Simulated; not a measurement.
# Ru7Ni, a composed functional +U: a self-consistent calculation at fixed positions

Program: an electronic-structure code (development build), plane waves with its own PAW datasets. The cell is a crystal's, with a point defect. It was generated, and needn't be a real material.

## Input

Lengths are in Å, energies in eV and positions fractional. Keys for the starting density, mixing and convergence are left out.

```yaml
crystal:
  lattice:
    - [1.154894, 2.356635, -4.292851]
    - [-2.647921, 4.733704, -0.095182]
    - [1.491498, 2.376187, 4.409328]
  atoms:
    - { symbol: Ru, position: [0.055025, 0.166358, 0.298026] }
    - { symbol: Ru, position: [0.03483, 0.674272, 0.279238] }
    - { symbol: Ni, position: [0.540844, 0.169748, 0.793634] }
    - { symbol: Ru, position: [0.548046, 0.661058, 0.810843] }
    - { symbol: Ru, position: [0.464937, 0.325136, 0.217079] }
    - { symbol: Ru, position: [0.463586, 0.841686, 0.207469] }
    - { symbol: Ru, position: [0.959854, 0.331214, 0.702007] }
    - { symbol: Ru, position: [0.955339, 0.830624, 0.708395] }
kpoints:
  mp_grid: { grid: [5, 4, 4], shift: [0.5, 0.5, 0.0] }
magnetization:
  spin_polarized: false
scf:
  occupations: { method: fermi_dirac, width: 0.0222 }
  lower_state_search: "off"
hamiltonian:
  pseudopotentials: { kind: paw }
  xc: { exchange: { rpbe: 0.22, rpw86: 0.78 }, correlation: lyp }
  hubbard:
    projectors: all-electron-ortho-atomic
    sites:
      - { species: Ni, l: d, u_eff: 6.23 }
      - { species: Ru, l: d, u_eff: 0.68 }
basis:
  ecutwfc: 420
```

## Result

- Free energy: -47229.3508 eV per cell, -5903.6689 eV per atom (its zero depends on the PAW datasets)
- Energy extrapolated to zero smearing: -47229.3428 eV per cell
- Valence electrons: 130
- k-points at the start of the run: 40
- Spin: not polarised

Electrons near each atom are the smooth valence density's integral over a sphere (radii in Å: Ru 1.40, Ni 1.38). The spheres may overlap, only waves up to 11 Å⁻¹ are summed, and the values aren't ionic charges.

| Atom | Electrons |
|---|---|
| Ru 1 | 15.40 |
| Ru 2 | 15.37 |
| Ni 3 | 18.01 |
| Ru 4 | 15.36 |
| Ru 5 | 15.40 |
| Ru 6 | 15.45 |
| Ru 7 | 15.34 |
| Ru 8 | 15.40 |

Eigenvalues of the Hubbard occupation matrices (for one spin):

- Ru 1 4d: 0.68 0.73 0.73 0.74 0.74
- Ru 2 4d: 0.69 0.71 0.72 0.74 0.75
- Ni 3 3d: 0.87 0.88 0.91 0.91 0.93
- Ru 4 4d: 0.70 0.71 0.72 0.73 0.74
- Ru 5 4d: 0.70 0.71 0.72 0.74 0.74
- Ru 6 4d: 0.70 0.71 0.72 0.73 0.74
- Ru 7 4d: 0.70 0.72 0.72 0.74 0.74
- Ru 8 4d: 0.71 0.72 0.72 0.73 0.73

Long-wave Fourier components of the smooth valence density, as its integral over the cell times exp(-iG·r), in electrons:

| h k l | d, Å | Re | Im |
|---|---|---|---|
| 0 1 0 | 4.614 | 2.59 | -3.47 |
| 1 0 -1 | 4.341 | -0.98 | 3.25 |
| 0 0 1 | 4.198 | 1.85 | 2.37 |
| 0 1 1 | 4.164 | 2.88 | 2.13 |
| 1 1 0 | 4.148 | -3.11 | 3.53 |
| 1 0 0 | 3.958 | -3.65 | 1.78 |
| 1 1 -1 | 3.272 | 3.41 | 0.55 |
| 1 -1 -1 | 3.062 | -2.70 | 1.46 |
| 1 1 1 | 2.708 | -4.34 | 1.34 |
| 1 2 0 | 2.614 | 1.54 | 2.97 |
| 0 1 -1 | 2.584 | -3.90 | 0.05 |
| 0 2 1 | 2.560 | 3.55 | -4.47 |
| 1 0 -2 | 2.533 | 3.61 | 4.73 |
| 1 -1 -2 | 2.474 | 1.46 | 3.91 |

This state isn't known to be the ground state.
